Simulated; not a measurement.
# Ge2Zn2P4, r2SCAN: a self-consistent calculation at fixed positions

Program: an electronic-structure code (development build), plane waves with its own PAW datasets. The cell matches entry 2310649 of the Crystallography Open Database, at 1.017 times its volume per atom.

## Input

Lengths are in Å, energies in eV and positions fractional. Keys for the starting density, mixing and convergence are left out.

```yaml
crystal:
  lattice:
    - [0.0, 5.49092, 0.0]
    - [5.49092, 0.0, 0.0]
    - [2.74546, 2.74546, -5.410467]
  atoms:
    - { symbol: Ge, position: [0.5, 0.5, 0.0] }
    - { symbol: Ge, position: [0.25, 0.75, 0.5] }
    - { symbol: Zn, position: [0.0, 0.0, 0.0] }
    - { symbol: Zn, position: [0.75, 0.25, 0.5] }
    - { symbol: P, position: [0.375, 0.389, 0.75] }
    - { symbol: P, position: [0.611, 0.125, 0.25] }
    - { symbol: P, position: [0.875, 0.861, 0.75] }
    - { symbol: P, position: [0.139, 0.625, 0.25] }
kpoints:
  mp_grid: { grid: [4, 4, 4], shift: [0.0, 0.0, 0.0] }
magnetization:
  spin_polarized: false
scf:
  occupations: { method: fermi_dirac }
  lower_state_search: "off"
hamiltonian:
  pseudopotentials: { kind: paw }
  xc: r2scan
basis:
  ecutwfc: 500
```

## Result

- Free energy: -18296.0402 eV per cell, -2287.0050 eV per atom (its zero depends on the PAW datasets)
- Energy extrapolated to zero smearing: -18296.0402 eV per cell
- Valence electrons: 72
- k-points at the start of the run: 13
- Spin: not polarised

Electrons near each atom are the smooth valence density's integral over a sphere (radii in Å: Ge 1.40, Zn 1.40, P 1.39). The spheres may overlap, only waves up to 11 Å⁻¹ are summed, and the values aren't ionic charges.

| Atom | Electrons |
|---|---|
| Ge 1 | 13.26 |
| Ge 2 | 13.26 |
| Zn 3 | 11.44 |
| Zn 4 | 11.44 |
| P 5 | 4.65 |
| P 6 | 4.65 |
| P 7 | 4.65 |
| P 8 | 4.65 |

Long-wave Fourier components of the smooth valence density, as its integral over the cell times exp(-iG·r), in electrons:

| h k l | d, Å | Re | Im |
|---|---|---|---|
| 0 1 0 | 4.897 | -1.94 | 1.94 |
| 0 1 1 | 4.897 | -1.94 | -1.94 |
| 1 0 0 | 4.897 | -1.94 | -1.94 |
| 1 0 1 | 4.897 | -1.94 | 1.94 |
| 1 1 0 | 3.155 | 37.1 | 7.98 |
| 1 1 2 | 3.155 | 37.1 | -7.98 |
| 1 -1 1 | 3.155 | 37.1 | 7.98 |
| 1 -1 -1 | 3.155 | 37.1 | -7.98 |
| 0 1 2 | 3.015 | -0.91 | 0.91 |
| 0 1 -1 | 3.015 | -0.91 | -0.91 |
| 1 0 2 | 3.015 | -0.91 | -0.91 |
| 1 0 -1 | 3.015 | -0.91 | 0.91 |
| 0 2 1 | 2.745 | 28.6 | 0.00 |
| 2 0 1 | 2.745 | 28.6 | 0.00 |

This state isn't known to be the ground state.
